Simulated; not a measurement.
# W2Ga, LDA: a self-consistent calculation at fixed positions

Program: an electronic-structure code (development build), plane waves with its own PAW datasets. The cell is a known structure type with other elements put in, then strained and with its atoms displaced. It was generated, and needn't be a real material.

## Input

Lengths are in Å, energies in eV and positions fractional. Keys for the starting density, mixing and convergence are left out.

```yaml
crystal:
  lattice:
    - [-0.048969, 3.077549, 2.986504]
    - [2.889629, 0.12363, 2.813906]
    - [2.939293, 2.954615, 0.073966]
  atoms:
    - { symbol: W, position: [0.225341, 0.249544, 0.267483] }
    - { symbol: W, position: [0.73477, 0.722985, 0.741483] }
    - { symbol: Ga, position: [0.966391, 0.002358, 0.016951] }
kpoints:
  mp_grid: { grid: [5, 6, 5], shift: [0.0, 0.0, 0.0] }
magnetization:
  spin_polarized: false
scf:
  occupations: { method: tetrahedron }
  lower_state_search: "off"
hamiltonian:
  pseudopotentials: { kind: paw }
  xc: lda
basis:
  ecutwfc: 420
```

## Result

- Free energy: -23963.2282 eV per cell, -7987.7427 eV per atom (its zero depends on the PAW datasets)
- Valence electrons: 41
- k-points at the start of the run: 76
- Spin: not polarised

Electrons near each atom are the smooth valence density's integral over a sphere (radii in Å: W 1.40, Ga 1.40). The spheres may overlap, only waves up to 11 Å⁻¹ are summed, and the values aren't ionic charges.

| Atom | Electrons |
|---|---|
| W 1 | 12.60 |
| W 2 | 12.62 |
| Ga 3 | 13.28 |

Long-wave Fourier components of the smooth valence density, as its integral over the cell times exp(-iG·r), in electrons:

| h k l | d, Å | Re | Im |
|---|---|---|---|
| 1 0 0 | 3.502 | 10.2 | 2.15 |
| 1 1 1 | 3.424 | 12.0 | 1.29 |
| 0 0 1 | 3.309 | 8.17 | -0.98 |
| 0 1 0 | 3.233 | 8.09 | -0.27 |
| 1 0 1 | 2.946 | -5.26 | -0.44 |
| 0 1 1 | 2.938 | -5.09 | -1.93 |
| 1 1 0 | 2.854 | -4.74 | -1.16 |
| 2 1 1 | 2.143 | 15.4 | 4.86 |
| 1 0 -1 | 2.083 | 15.0 | 3.51 |
| 1 1 2 | 2.083 | 15.3 | 1.15 |
| 1 -1 0 | 2.078 | 15.3 | 1.93 |
| 1 2 1 | 2.013 | 14.3 | 2.55 |
| 0 1 -1 | 1.968 | 14.2 | 1.48 |
| 2 0 1 | 1.819 | 6.11 | 1.98 |

This state isn't known to be the ground state.
